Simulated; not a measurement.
# Ru2Zn6, PBE: a self-consistent calculation at fixed positions

Program: an electronic-structure code (development build), plane waves with its own PAW datasets. The cell is strained, with displaced atoms. It was generated, and needn't be a real material.

## Input

Lengths are in Å, energies in eV and positions fractional. Keys for the starting density, mixing and convergence are left out.

```yaml
crystal:
  lattice:
    - [-0.032051, 3.774351, -0.015239]
    - [3.758163, -0.032051, 0.026709]
    - [1.807954, 1.902588, -7.799438]
  atoms:
    - { symbol: Ru, position: [0.135186, 0.076173, 0.769017] }
    - { symbol: Ru, position: [0.893426, 0.851658, 0.225863] }
    - { symbol: Zn, position: [0.478558, 0.986469, 0.995932] }
    - { symbol: Zn, position: [0.02853, 0.512865, 0.987338] }
    - { symbol: Zn, position: [0.746646, 0.230671, 0.511142] }
    - { symbol: Zn, position: [0.235452, 0.739978, 0.507604] }
    - { symbol: Zn, position: [0.643086, 0.64204, 0.727032] }
    - { symbol: Zn, position: [0.351686, 0.340211, 0.278606] }
kpoints:
  mp_grid: { grid: [5, 5, 3], shift: [0.5, 0.5, 0.0] }
magnetization:
  spin_polarized: false
scf:
  occupations: { method: methfessel_paxton, width: 0.023 }
  lower_state_search: "off"
hamiltonian:
  pseudopotentials: { kind: paw }
  xc: pbe
basis:
  ecutwfc: 420
```

## Result

- Free energy: -31672.0207 eV per cell, -3959.0026 eV per atom (its zero depends on the PAW datasets)
- Energy extrapolated to zero smearing: -31672.0206 eV per cell
- Valence electrons: 104
- k-points at the start of the run: 38
- Spin: not polarised

Electrons near each atom are the smooth valence density's integral over a sphere (radii in Å: Ru 1.40, Zn 1.40). The spheres may overlap, only waves up to 11 Å⁻¹ are summed, and the values aren't ionic charges.

| Atom | Electrons |
|---|---|
| Ru 1 | 15.29 |
| Ru 2 | 15.09 |
| Zn 3 | 11.64 |
| Zn 4 | 11.67 |
| Zn 5 | 11.55 |
| Zn 6 | 11.57 |
| Zn 7 | 11.63 |
| Zn 8 | 11.48 |

Long-wave Fourier components of the smooth valence density, as the integral over the cell of the density times exp(-iG·r), in electrons:

| h k l | d, Å | Re | Im |
|---|---|---|---|
| 0 0 1 | 7.804 | 0.36 | 2.63 |
| 0 0 2 | 3.902 | -2.92 | -0.34 |
| 1 0 1 | 3.675 | 4.19 | -3.72 |
| 0 1 0 | 3.665 | 6.59 | 4.90 |
| 1 0 0 | 3.662 | 5.67 | -4.57 |
| 0 1 1 | 3.642 | 2.85 | 4.63 |
| 0 1 -1 | 3.067 | 4.28 | 0.63 |
| 1 0 2 | 3.066 | 5.19 | -1.47 |
| 1 0 -1 | 3.043 | 2.95 | -1.44 |
| 0 1 2 | 3.026 | 3.26 | -2.04 |
| 1 -1 0 | 2.686 | 0.60 | -5.09 |
| 1 1 1 | 2.640 | 1.33 | 1.53 |
| 0 0 3 | 2.602 | 0.61 | 4.43 |
| 1 -1 1 | 2.552 | -0.14 | -2.61 |

This state isn't known to be the ground state.
